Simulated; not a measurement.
# Cu, r2SCAN: a self-consistent calculation at fixed positions

Program: an electronic-structure code (development build), plane waves with its own PAW datasets. The system is an isolated atom, molecule or cluster in a periodic box.

## Input

Lengths are in Å, energies in eV and positions fractional. Keys for the starting density, mixing and convergence are left out.

```yaml
crystal:
  lattice:
    - [9.106144, 0.0, 0.0]
    - [0.0, 9.454196, 0.0]
    - [0.0, 0.0, 9.352353]
  atoms:
    - { symbol: Cu, position: [0.825481, 0.756037, 0.244476] }
kpoints:
  mp_grid: { grid: [1, 1, 1], shift: [0.0, 0.0, 0.0] }
magnetization:
  spin_polarized: false
scf:
  occupations: { method: fermi_dirac }
  lower_state_search: "off"
hamiltonian:
  pseudopotentials: { kind: paw }
  xc: r2scan
basis:
  ecutwfc: 500
```

## Result

- Free energy: -6627.0439 eV per cell, -6627.0439 eV per atom (its zero depends on the PAW datasets)
- Energy extrapolated to zero smearing: -6626.9689 eV per cell
- Valence electrons: 19
- k-points at the start of the run: 1
- Spin: not polarised

Electrons near each atom are the smooth valence density's integral over a sphere (radii in Å: Cu 1.40). The spheres may overlap, only waves up to 11 Å⁻¹ are summed, and the values aren't ionic charges.

| Atom | Electrons |
|---|---|
| Cu 1 | 17.91 |

Long-wave Fourier components of the smooth valence density, as its integral over the cell times exp(-iG·r), in electrons:

| h k l | d, Å | Re | Im |
|---|---|---|---|
| 0 1 0 | 9.454 | 0.70 | 18.4 |
| 0 0 1 | 9.352 | 0.64 | -18.4 |
| 1 0 0 | 9.106 | 8.37 | 16.3 |
| 0 1 1 | 6.649 | 17.8 | -0.06 |
| 0 1 -1 | 6.649 | -17.8 | 1.29 |
| 1 1 0 | 6.559 | -15.5 | 8.72 |
| 1 -1 0 | 6.559 | 16.1 | -7.52 |
| 1 0 1 | 6.524 | 16.1 | -7.56 |
| 1 0 -1 | 6.524 | -15.5 | 8.66 |
| 1 1 1 | 5.370 | 7.94 | 15.3 |
| 1 1 -1 | 5.370 | -8.98 | -14.8 |
| 1 -1 1 | 5.370 | -6.75 | -15.9 |
| 1 -1 -1 | 5.370 | 7.84 | 15.4 |
| 0 2 0 | 4.727 | -16.8 | 1.28 |

This state isn't known to be the ground state.
